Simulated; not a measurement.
# Ba2N6NaOs, PBE: a self-consistent calculation at fixed positions

Program: an electronic-structure code (development build), plane waves with its own PAW datasets. The cell is disordered. It was generated, and needn't be a real material.

## Input

Lengths are in Å, energies in eV and positions fractional. Keys for the starting density, mixing and convergence are left out.

```yaml
crystal:
  lattice:
    - [6.1011, 0.083188, 0.32251]
    - [-1.110167, 5.463632, 0.834505]
    - [0.038502, -1.304788, 4.186063]
  atoms:
    - { symbol: Ba, position: [0.801472, 0.016197, 0.240664] }
    - { symbol: Ba, position: [0.805783, 0.476726, 0.812659] }
    - { symbol: "N", position: [0.414854, 0.196264, 0.010871] }
    - { symbol: "N", position: [0.380485, 0.359797, 0.719463] }
    - { symbol: "N", position: [0.411165, 0.121828, 0.377708] }
    - { symbol: "N", position: [0.617371, 0.834259, 0.718651] }
    - { symbol: "N", position: [0.513633, 0.426699, 0.376995] }
    - { symbol: "N", position: [0.42617, 0.784479, 0.414955] }
    - { symbol: Na, position: [0.152236, 0.944136, 0.70476] }
    - { symbol: Os, position: [0.218703, 0.478496, 0.161044] }
kpoints:
  mp_grid: { grid: [3, 4, 4], shift: [0.5, 0.0, 0.0] }
magnetization:
  spin_polarized: false
scf:
  occupations: { method: fermi_dirac }
  lower_state_search: "off"
hamiltonian:
  pseudopotentials: { kind: paw }
  xc: pbe
basis:
  ecutwfc: 420
```

## Result

- Free energy: -27057.6612 eV per cell, -2705.7661 eV per atom (its zero depends on the PAW datasets)
- Energy extrapolated to zero smearing: -27057.5769 eV per cell
- Valence electrons: 75
- k-points at the start of the run: 26
- Spin: not polarised

Electrons near each atom are the smooth valence density's integral over a sphere (radii in Å: Ba 1.40, N 1.02, Na 1.40, Os 1.40). The spheres may overlap, only waves up to 11 Å⁻¹ are summed, and the values aren't ionic charges.

| Atom | Electrons |
|---|---|
| Ba 1 | 7.56 |
| Ba 2 | 7.55 |
| N 3 | 4.72 |
| N 4 | 4.69 |
| N 5 | 4.68 |
| N 6 | 4.58 |
| N 7 | 4.69 |
| N 8 | 4.58 |
| Na 9 | 8.55 |
| Os 10 | 14.77 |

Long-wave Fourier components of the smooth valence density, as its integral over the cell times exp(-iG·r), in electrons:

| h k l | d, Å | Re | Im |
|---|---|---|---|
| 1 0 0 | 6.013 | -10.7 | -12.5 |
| 0 1 0 | 5.494 | -4.53 | -5.08 |
| 1 -1 0 | 4.449 | 5.14 | 2.11 |
| 0 0 1 | 4.334 | -0.01 | -3.30 |
| 1 1 0 | 3.751 | -3.01 | 9.21 |
| 0 1 -1 | 3.664 | -2.72 | -11.6 |
| 1 0 1 | 3.567 | 1.17 | 1.83 |
| 1 0 -1 | 3.467 | 10.8 | -4.46 |
| 1 -1 1 | 3.341 | 15.4 | 6.85 |
| 0 1 1 | 3.190 | -12.0 | 1.53 |
| 2 0 0 | 3.006 | -7.39 | 2.05 |
| 1 1 -1 | 2.953 | -19.6 | 5.21 |
| 1 -1 -1 | 2.912 | -15.5 | -0.18 |
| 2 -1 0 | 2.849 | -4.36 | -1.19 |

This state isn't known to be the ground state.
